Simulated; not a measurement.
# Cl8Bi2PdHg2, a composed functional: a self-consistent calculation at fixed positions

Program: an electronic-structure code (development build), plane waves with its own PAW datasets. The cell is a known structure type with other elements put in, then strained and with its atoms displaced. It was generated, and needn't be a real material.

## Input

Lengths are in Å, energies in eV and positions fractional. Keys for the starting density, mixing and convergence are left out.

```yaml
crystal:
  lattice:
    - [5.605953, 3.245065, 0.014601]
    - [5.708751, -3.418605, 0.020065]
    - [3.186003, -0.041823, -9.228573]
  atoms:
    - { symbol: Cl, position: [0.911219, 0.92749, 0.683685] }
    - { symbol: Cl, position: [0.077602, 0.073797, 0.290161] }
    - { symbol: Bi, position: [0.383112, 0.398429, 0.844804] }
    - { symbol: Bi, position: [0.599961, 0.62279, 0.176262] }
    - { symbol: Pd, position: [0.979262, 0.964549, 0.006487] }
    - { symbol: Cl, position: [0.349245, 0.353906, 0.488802] }
    - { symbol: Cl, position: [0.631631, 0.687869, 0.518036] }
    - { symbol: Hg, position: [0.099458, 0.144349, 0.589694] }
    - { symbol: Hg, position: [0.847328, 0.835432, 0.423501] }
    - { symbol: Cl, position: [0.841707, 0.409848, 0.872807] }
    - { symbol: Cl, position: [0.61649, 0.097675, 0.128805] }
    - { symbol: Cl, position: [0.096893, 0.623583, 0.11993] }
    - { symbol: Cl, position: [0.382753, 0.867376, 0.898235] }
kpoints:
  mp_grid: { grid: [3, 3, 2], shift: [0.5, 0.5, 0.5] }
magnetization:
  spin_polarized: false
scf:
  occupations: { method: gaussian, width: 0.0892 }
  lower_state_search: "off"
hamiltonian:
  pseudopotentials: { kind: paw }
  xc: { exchange: { rpw86: 0.25, slater: 0.75 }, correlation: pbe }
basis:
  ecutwfc: 420
```

## Result

- Free energy: -66507.2354 eV per cell, -5115.9412 eV per atom (its zero depends on the PAW datasets)
- Energy extrapolated to zero smearing: -66507.2086 eV per cell
- Valence electrons: 144
- k-points at the start of the run: 9
- Spin: not polarised

Electrons near each atom are the smooth valence density's integral over a sphere (radii in Å: Cl 1.28, Bi 1.40, Pd 1.40, Hg 1.40). The spheres may overlap, only waves up to 11 Å⁻¹ are summed, and the values aren't ionic charges.

| Atom | Electrons |
|---|---|
| Cl 1 | 6.25 |
| Cl 2 | 6.06 |
| Bi 3 | 12.50 |
| Bi 4 | 12.49 |
| Pd 5 | 17.62 |
| Cl 6 | 6.08 |
| Cl 7 | 6.61 |
| Hg 8 | 18.61 |
| Hg 9 | 18.89 |
| Cl 10 | 6.04 |
| Cl 11 | 6.22 |
| Cl 12 | 6.31 |
| Cl 13 | 6.11 |

Long-wave Fourier components of the smooth valence density, as its integral over the cell times exp(-iG·r), in electrons:

| h k l | d, Å | Re | Im |
|---|---|---|---|
| 0 0 1 | 9.238 | 0.11 | -0.93 |
| 0 1 0 | 5.732 | 20.7 | 8.45 |
| 1 0 0 | 5.582 | 22.6 | 6.41 |
| 1 1 1 | 5.459 | 26.4 | 9.56 |
| 1 1 0 | 5.351 | 12.4 | 4.03 |
| 0 1 1 | 5.295 | 13.2 | 0.97 |
| 1 0 1 | 5.183 | 6.87 | -0.32 |
| 0 0 2 | 4.619 | 23.7 | -3.02 |
| 0 1 -1 | 4.534 | -27.6 | 3.44 |
| 1 0 -1 | 4.454 | -26.4 | -4.83 |
| 1 1 2 | 4.240 | -19.7 | 3.87 |
| 1 1 -1 | 4.092 | 16.6 | 1.43 |
| 0 1 2 | 3.943 | 12.4 | -1.66 |
| 1 0 2 | 3.899 | 15.2 | -4.63 |

This state isn't known to be the ground state.
